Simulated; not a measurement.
# Ba2CoO6W, PBE +U: a self-consistent calculation at fixed positions

Program: an electronic-structure code (development build), plane waves with its own PAW datasets. The cell is strained, with displaced atoms. It was generated, and needn't be a real material.

## Input

Lengths are in Å, energies in eV and positions fractional. Keys for the starting density, mixing and convergence are left out.

```yaml
crystal:
  lattice:
    - [-0.03141, 4.135068, 4.13627]
    - [4.204675, -0.035594, 4.140453]
    - [4.113247, 4.047823, 0.055834]
  atoms:
    - { symbol: Ba, position: [0.264437, 0.263038, 0.247368] }
    - { symbol: Ba, position: [0.752445, 0.746755, 0.761597] }
    - { symbol: Co, position: [0.991208, 0.007184, 0.027634], spin: 3.0 }
    - { symbol: O, position: [0.749833, 0.250262, 0.264148] }
    - { symbol: O, position: [0.268365, 0.731084, 0.264962] }
    - { symbol: O, position: [0.254884, 0.732965, 0.752481] }
    - { symbol: O, position: [0.723746, 0.271956, 0.754557] }
    - { symbol: O, position: [0.260767, 0.253431, 0.732443] }
    - { symbol: O, position: [0.73671, 0.73538, 0.263627] }
    - { symbol: W, position: [0.48786, 0.500227, 0.502391], spin: 1.0 }
kpoints:
  mp_grid: { grid: [4, 4, 4], shift: [0.0, 0.5, 0.0] }
magnetization:
  spin_polarized: true
scf:
  occupations: { method: fermi_dirac }
hamiltonian:
  pseudopotentials: { kind: paw }
  xc: pbe
  hubbard:
    projectors: all-electron-ortho-atomic
    sites: [{ species: Co, l: d, u_eff: 3.45 }]
basis:
  ecutwfc: 420
```

## Result

- Free energy: -30821.6922 eV per cell, -3082.1692 eV per atom (its zero depends on the PAW datasets)
- Energy extrapolated to zero smearing: -30821.6922 eV per cell
- Valence electrons: 87
- k-points at the start of the run: 32
- Spin: collinear
- Total spin moment of the cell: about 3.0 μB

Electrons near each atom are the smooth valence density's integral over a sphere (radii in Å: Ba 1.40, Co 1.39, O 0.95, W 1.40). The spheres may overlap, only waves up to 11 Å⁻¹ are summed, and the values aren't ionic charges. The spin moments are the program's own, from other spheres that don't overlap.

| Atom | Electrons | Spin moment, μB |
|---|---|---|
| Ba 1 | 7.39 | 0.00 |
| Ba 2 | 7.38 | 0.00 |
| Co 3 | 16.26 | 2.55 |
| O 4 | 5.69 | 0.05 |
| O 5 | 5.75 | 0.03 |
| O 6 | 5.65 | 0.03 |
| O 7 | 5.67 | 0.04 |
| O 8 | 5.71 | 0.03 |
| O 9 | 5.68 | 0.04 |
| W 10 | 13.07 | 0.02 |

Eigenvalues of the Hubbard occupation matrices (spin up; spin down):

- Co 3 3d: 0.99 0.99 0.99 0.99 1.00; 0.06 0.11 0.13 0.98 0.99

Long-wave Fourier components of the smooth valence density, as its integral over the cell times exp(-iG·r), in electrons:

| h k l | d, Å | Re | Im |
|---|---|---|---|
| 0 1 0 | 4.819 | 1.10 | -0.70 |
| 1 0 0 | 4.814 | 1.39 | 0.08 |
| 1 1 1 | 4.766 | 3.11 | -2.95 |
| 0 0 1 | 4.680 | 2.96 | -2.31 |
| 0 1 1 | 4.173 | 22.7 | -2.83 |
| 1 1 0 | 4.110 | 23.2 | 1.86 |
| 1 0 1 | 4.108 | 23.1 | -0.32 |
| 1 -1 0 | 2.972 | 17.4 | 1.71 |
| 1 2 1 | 2.950 | 16.7 | -4.75 |
| 2 1 1 | 2.924 | 16.8 | -2.09 |
| 1 0 -1 | 2.907 | 16.3 | 3.72 |
| 0 1 -1 | 2.887 | 16.6 | 1.91 |
| 1 1 2 | 2.885 | 15.9 | -2.51 |
| 0 2 1 | 2.538 | 4.71 | -2.67 |

This state isn't known to be the ground state.
